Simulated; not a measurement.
# Os8Zr4, PBE: a self-consistent calculation at fixed positions

Program: an electronic-structure code (development build), plane waves with its own PAW datasets. The cell matches entry 1539255 of the Crystallography Open Database, at 1.001 times its volume per atom.

## Input

Lengths are in Å, energies in eV and positions fractional. Keys for the starting density, mixing and convergence are left out.

```yaml
crystal:
  lattice:
    - [5.191345, 0.0, 0.0]
    - [-2.595672, 4.495841, 0.0]
    - [0.0, 0.0, 8.529853]
  atoms:
    - { symbol: Os, position: [0.833, 0.666, 0.25] }
    - { symbol: Os, position: [0.167, 0.833, 0.75] }
    - { symbol: Os, position: [0.334, 0.167, 0.25] }
    - { symbol: Os, position: [0.167, 0.334, 0.75] }
    - { symbol: Os, position: [0.833, 0.167, 0.25] }
    - { symbol: Os, position: [0.666, 0.833, 0.75] }
    - { symbol: Zr, position: [0.3333, 0.6667, 0.056] }
    - { symbol: Zr, position: [0.6666, 0.3333, 0.556] }
    - { symbol: Zr, position: [0.3333, 0.6667, 0.444] }
    - { symbol: Zr, position: [0.6667, 0.3334, 0.944] }
    - { symbol: Os, position: [0.0, 0.0, 0.0] }
    - { symbol: Os, position: [0.0, 0.0, 0.5] }
kpoints:
  mp_grid: { grid: [4, 4, 2], shift: [0.0, 0.0, 0.0] }
magnetization:
  spin_polarized: false
scf:
  occupations: { method: fermi_dirac }
  lower_state_search: "off"
hamiltonian:
  pseudopotentials: { kind: paw }
  xc: pbe
basis:
  ecutwfc: 420
```

## Result

- Free energy: -107816.0972 eV per cell, -8984.6748 eV per atom (its zero depends on the PAW datasets)
- Energy extrapolated to zero smearing: -107815.9073 eV per cell
- Valence electrons: 176
- k-points at the start of the run: 14
- Spin: not polarised

Electrons near each atom are the smooth valence density's integral over a sphere (radii in Å: Os 1.40, Zr 1.40). The spheres may overlap, only waves up to 11 Å⁻¹ are summed, and the values aren't ionic charges.

| Atom | Electrons |
|---|---|
| Os 1 | 15.18 |
| Os 2 | 15.18 |
| Os 3 | 15.18 |
| Os 4 | 15.18 |
| Os 5 | 15.18 |
| Os 6 | 15.18 |
| Zr 7 | 10.08 |
| Zr 8 | 10.08 |
| Zr 9 | 10.08 |
| Zr 10 | 10.08 |
| Os 11 | 15.18 |
| Os 12 | 15.18 |

Long-wave Fourier components of the smooth valence density, as its integral over the cell times exp(-iG·r), in electrons:

| h k l | d, Å | Re | Im |
|---|---|---|---|
| 1 0 0 | 4.496 | 19.6 | 0.00 |
| 0 1 0 | 4.496 | 19.6 | 0.00 |
| 1 -1 0 | 4.496 | 19.6 | -0.01 |
| 0 0 2 | 4.265 | -22.7 | 0.00 |
| 0 1 1 | 3.977 | -10.6 | 0.00 |
| 0 1 -1 | 3.977 | 10.6 | 0.00 |
| 1 0 1 | 3.977 | 10.6 | 0.00 |
| 1 0 -1 | 3.977 | -10.6 | 0.00 |
| 1 -1 1 | 3.977 | -10.6 | 0.00 |
| 1 -1 -1 | 3.977 | 10.6 | 0.00 |
| 1 0 2 | 3.094 | 0.24 | 0.00 |
| 1 0 -2 | 3.094 | 0.24 | 0.00 |
| 0 1 2 | 3.094 | 0.24 | 0.00 |
| 0 1 -2 | 3.094 | 0.24 | 0.00 |

This state isn't known to be the ground state.
